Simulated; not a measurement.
# Sr2Zn3Rh, a composed functional: a self-consistent calculation at fixed positions

Program: an electronic-structure code (development build), plane waves with its own PAW datasets. The cell is a crystal's, with a point defect. It was generated, and needn't be a real material.

## Input

Lengths are in Å, energies in eV and positions fractional. Keys for the starting density, mixing and convergence are left out.

```yaml
crystal:
  lattice:
    - [-2.372842, 3.816685, 3.773831]
    - [4.732313, -0.021024, 0.012786]
    - [2.33855, 3.822096, -3.800181]
  atoms:
    - { symbol: Sr, position: [0.261159, 0.974505, 0.24891] }
    - { symbol: Sr, position: [0.747356, 0.924575, 0.829735] }
    - { symbol: Zn, position: [0.256459, 0.341651, 0.606287] }
    - { symbol: Rh, position: [0.891902, 0.275136, 0.289099] }
    - { symbol: Zn, position: [0.703421, 0.633854, 0.387591] }
    - { symbol: Zn, position: [0.132056, 0.706324, 0.804452] }
kpoints:
  mp_grid: { grid: [4, 5, 4], shift: [0.0, 0.5, 0.0] }
magnetization:
  spin_polarized: false
scf:
  occupations: { method: fermi_dirac }
  lower_state_search: "off"
hamiltonian:
  pseudopotentials: { kind: paw }
  xc: { exchange: r2scan, correlation: pbe }
basis:
  ecutwfc: 500
```

## Result

- Free energy: -23500.0010 eV per cell, -3916.6668 eV per atom (its zero depends on the PAW datasets)
- Energy extrapolated to zero smearing: -23499.9391 eV per cell
- Valence electrons: 73
- k-points at the start of the run: 42
- Spin: not polarised

Electrons near each atom are the smooth valence density's integral over a sphere (radii in Å: Sr 1.40, Zn 1.40, Rh 1.40). The spheres may overlap, only waves up to 11 Å⁻¹ are summed, and the values aren't ionic charges.

| Atom | Electrons |
|---|---|
| Sr 1 | 8.12 |
| Sr 2 | 8.08 |
| Zn 3 | 11.34 |
| Rh 4 | 16.23 |
| Zn 5 | 11.29 |
| Zn 6 | 11.23 |

Long-wave Fourier components of the smooth valence density, as its integral over the cell times exp(-iG·r), in electrons:

| h k l | d, Å | Re | Im |
|---|---|---|---|
| 0 0 1 | 5.401 | -12.8 | -5.55 |
| 1 0 0 | 5.364 | 14.5 | 0.97 |
| 1 -1 0 | 4.039 | 0.00 | 4.82 |
| 0 1 0 | 4.025 | -4.89 | -0.76 |
| 0 1 1 | 4.007 | -1.76 | 7.71 |
| 1 -1 -1 | 4.005 | -8.55 | -6.36 |
| 1 0 1 | 3.819 | 17.3 | -2.71 |
| 1 0 -1 | 3.793 | -13.0 | 0.77 |
| 1 -1 1 | 2.786 | -13.0 | 0.81 |
| 0 1 -1 | 2.776 | 18.8 | 7.25 |
| 2 -1 0 | 2.769 | -20.3 | 7.31 |
| 0 1 2 | 2.759 | -19.2 | 0.27 |
| 1 1 0 | 2.756 | -3.14 | -4.47 |
| 1 1 1 | 2.755 | -21.9 | 3.51 |

This state isn't known to be the ground state.
